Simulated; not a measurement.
# Rh2Fe2Br6, a composed functional +U: a self-consistent calculation at fixed positions

Program: an electronic-structure code (development build), plane waves with its own PAW datasets. The cell is a known structure type with other elements put in, then strained and with its atoms displaced. It was generated, and needn't be a real material.

## Input

Lengths are in Å, energies in eV and positions fractional. Keys for the starting density, mixing and convergence are left out.

```yaml
crystal:
  lattice:
    - [6.554579, -0.266573, -0.025125]
    - [-3.508149, 5.857096, 0.074256]
    - [-0.01978, 0.056082, 5.373833]
  atoms:
    - { symbol: Rh, position: [0.317569, 0.660856, 0.255837] }
    - { symbol: Rh, position: [0.691702, 0.357902, 0.734702] }
    - { symbol: Fe, position: [0.010685, 0.013618, 0.994385] }
    - { symbol: Fe, position: [0.989852, 0.982698, 0.511478] }
    - { symbol: Br, position: [0.164362, 0.334606, 0.748437] }
    - { symbol: Br, position: [0.682478, 0.845496, 0.748819] }
    - { symbol: Br, position: [0.175463, 0.867396, 0.756537] }
    - { symbol: Br, position: [0.838837, 0.643341, 0.230824] }
    - { symbol: Br, position: [0.341083, 0.140459, 0.247579] }
    - { symbol: Br, position: [0.81327, 0.146131, 0.222819] }
kpoints:
  mp_grid: { grid: [4, 3, 4], shift: [0.5, 0.5, 0.0] }
magnetization:
  spin_polarized: false
scf:
  occupations: { method: fermi_dirac }
  lower_state_search: "off"
hamiltonian:
  pseudopotentials: { kind: paw }
  xc: { exchange: r2scan, correlation: pbesol }
  hubbard:
    projectors: all-electron-ortho-atomic
    sites: [{ species: Rh, l: d, u_eff: 3.07 }]
basis:
  ecutwfc: 500
```

## Result

- Free energy: -38612.2587 eV per cell, -3861.2259 eV per atom (its zero depends on the PAW datasets)
- Energy extrapolated to zero smearing: -38612.1604 eV per cell
- Valence electrons: 108
- k-points at the start of the run: 24
- Spin: not polarised

Electrons near each atom are the smooth valence density's integral over a sphere (radii in Å: Rh 1.40, Fe 1.40, Br 1.40). The spheres may overlap, only waves up to 11 Å⁻¹ are summed, and the values aren't ionic charges.

| Atom | Electrons |
|---|---|
| Rh 1 | 15.69 |
| Rh 2 | 15.69 |
| Fe 3 | 16.57 |
| Fe 4 | 16.39 |
| Br 5 | 6.31 |
| Br 6 | 6.53 |
| Br 7 | 6.42 |
| Br 8 | 6.20 |
| Br 9 | 6.34 |
| Br 10 | 6.25 |

Eigenvalues of the Hubbard occupation matrices (for one spin):

- Rh 1 4d: 0.24 0.98 0.99 0.99 1.00
- Rh 2 4d: 0.23 0.98 0.98 0.99 1.00

Long-wave Fourier components of the smooth valence density, as its integral over the cell times exp(-iG·r), in electrons:

| h k l | d, Å | Re | Im |
|---|---|---|---|
| 1 -1 0 | 5.883 | 17.6 | -2.16 |
| 0 1 0 | 5.709 | 18.9 | 0.91 |
| 1 0 0 | 5.486 | 22.1 | 0.76 |
| 0 0 1 | 5.373 | -0.14 | 1.56 |
| 1 -1 -1 | 4.000 | -13.4 | -2.81 |
| 0 1 1 | 3.954 | 15.9 | -1.36 |
| 1 -1 1 | 3.935 | 14.7 | 5.48 |
| 0 1 -1 | 3.873 | -13.1 | -2.71 |
| 1 0 1 | 3.848 | -15.0 | 1.32 |
| 1 0 -1 | 3.829 | 17.5 | -4.39 |
| 1 -2 0 | 3.411 | 41.0 | 0.65 |
| 2 -1 0 | 3.269 | 40.1 | -0.41 |
| 1 1 0 | 3.179 | 38.7 | -1.92 |
| 2 -2 0 | 2.941 | 2.72 | -0.28 |

This state isn't known to be the ground state.
